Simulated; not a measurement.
# N8Ge6Ru, PBE: a self-consistent calculation at fixed positions

Program: an electronic-structure code (development build), plane waves with its own PAW datasets. The cell is a crystal's, with a point defect. It was generated, and needn't be a real material.

## Input

Lengths are in Å, energies in eV and positions fractional. Keys for the starting density, mixing and convergence are left out.

```yaml
crystal:
  lattice:
    - [-3.532105, 3.515528, 3.544646]
    - [3.543839, -3.521172, 3.562024]
    - [3.587202, 3.576269, -3.55029]
  atoms:
    - { symbol: "N", position: [0.539779, 0.543262, 0.54554] }
    - { symbol: "N", position: [0.461255, 0.513128, 0.024571] }
    - { symbol: "N", position: [0.516512, 0.025178, 0.956918] }
    - { symbol: "N", position: [0.006611, 0.429386, 0.505975] }
    - { symbol: "N", position: [0.949924, 0.481645, 0.004706] }
    - { symbol: "N", position: [0.07342, 0.062544, 0.054133] }
    - { symbol: "N", position: [0.01179, 0.970617, 0.527241] }
    - { symbol: "N", position: [0.505092, 0.990117, 0.427894] }
    - { symbol: Ge, position: [0.265084, 0.131647, 0.866345] }
    - { symbol: Ge, position: [0.888229, 0.239665, 0.111791] }
    - { symbol: Ge, position: [0.762871, 0.38426, 0.606217] }
    - { symbol: Ge, position: [0.604098, 0.745735, 0.372942] }
    - { symbol: Ge, position: [0.15376, 0.89981, 0.26593] }
    - { symbol: Ge, position: [0.379866, 0.623241, 0.773913] }
    - { symbol: Ru, position: [0.404809, 0.252075, 0.281235] }
kpoints:
  mp_grid: { grid: [4, 4, 4], shift: [0.5, 0.5, 0.5] }
magnetization:
  spin_polarized: false
scf:
  occupations: { method: fermi_dirac }
  lower_state_search: "off"
hamiltonian:
  pseudopotentials: { kind: paw }
  xc: pbe
total_charge: 1
basis:
  ecutwfc: 420
```

## Result

- Free energy: -34716.4194 eV per cell, -2314.4280 eV per atom (its zero depends on the PAW datasets)
- Energy extrapolated to zero smearing: -34716.3566 eV per cell
- Valence electrons: 139
- k-points at the start of the run: 32
- Spin: not polarised

Electrons near each atom are the smooth valence density's integral over a sphere (radii in Å: N 1.02, Ge 1.40, Ru 1.40). The spheres may overlap, only waves up to 11 Å⁻¹ are summed, and the values aren't ionic charges.

| Atom | Electrons |
|---|---|
| N 1 | 5.42 |
| N 2 | 5.02 |
| N 3 | 4.94 |
| N 4 | 4.95 |
| N 5 | 4.84 |
| N 6 | 5.41 |
| N 7 | 4.87 |
| N 8 | 5.10 |
| Ge 9 | 14.42 |
| Ge 10 | 13.93 |
| Ge 11 | 14.22 |
| Ge 12 | 14.05 |
| Ge 13 | 13.97 |
| Ge 14 | 13.48 |
| Ru 15 | 17.60 |

Long-wave Fourier components of the smooth valence density, as its integral over the cell times exp(-iG·r), in electrons:

| h k l | d, Å | Re | Im |
|---|---|---|---|
| 0 0 1 | 5.067 | -2.41 | -13.9 |
| 0 1 0 | 5.042 | 0.71 | -16.7 |
| 1 0 -1 | 5.025 | 9.14 | -12.6 |
| 0 1 -1 | 5.024 | 12.3 | 2.90 |
| 1 0 0 | 5.016 | -13.5 | -10.8 |
| 1 -1 0 | 4.989 | 7.57 | -7.69 |
| 1 -1 -1 | 3.565 | 7.33 | 9.61 |
| 1 1 -1 | 3.553 | -3.91 | -3.46 |
| 1 -1 1 | 3.546 | -8.39 | -0.80 |
| 0 1 1 | 2.924 | 6.54 | -28.5 |
| 1 0 -2 | 2.919 | -11.5 | 47.7 |
| 1 0 1 | 2.914 | 10.1 | -17.5 |
| 0 1 -2 | 2.914 | 12.0 | -23.4 |
| 1 1 0 | 2.911 | 11.1 | -28.2 |

This state isn't known to be the ground state.
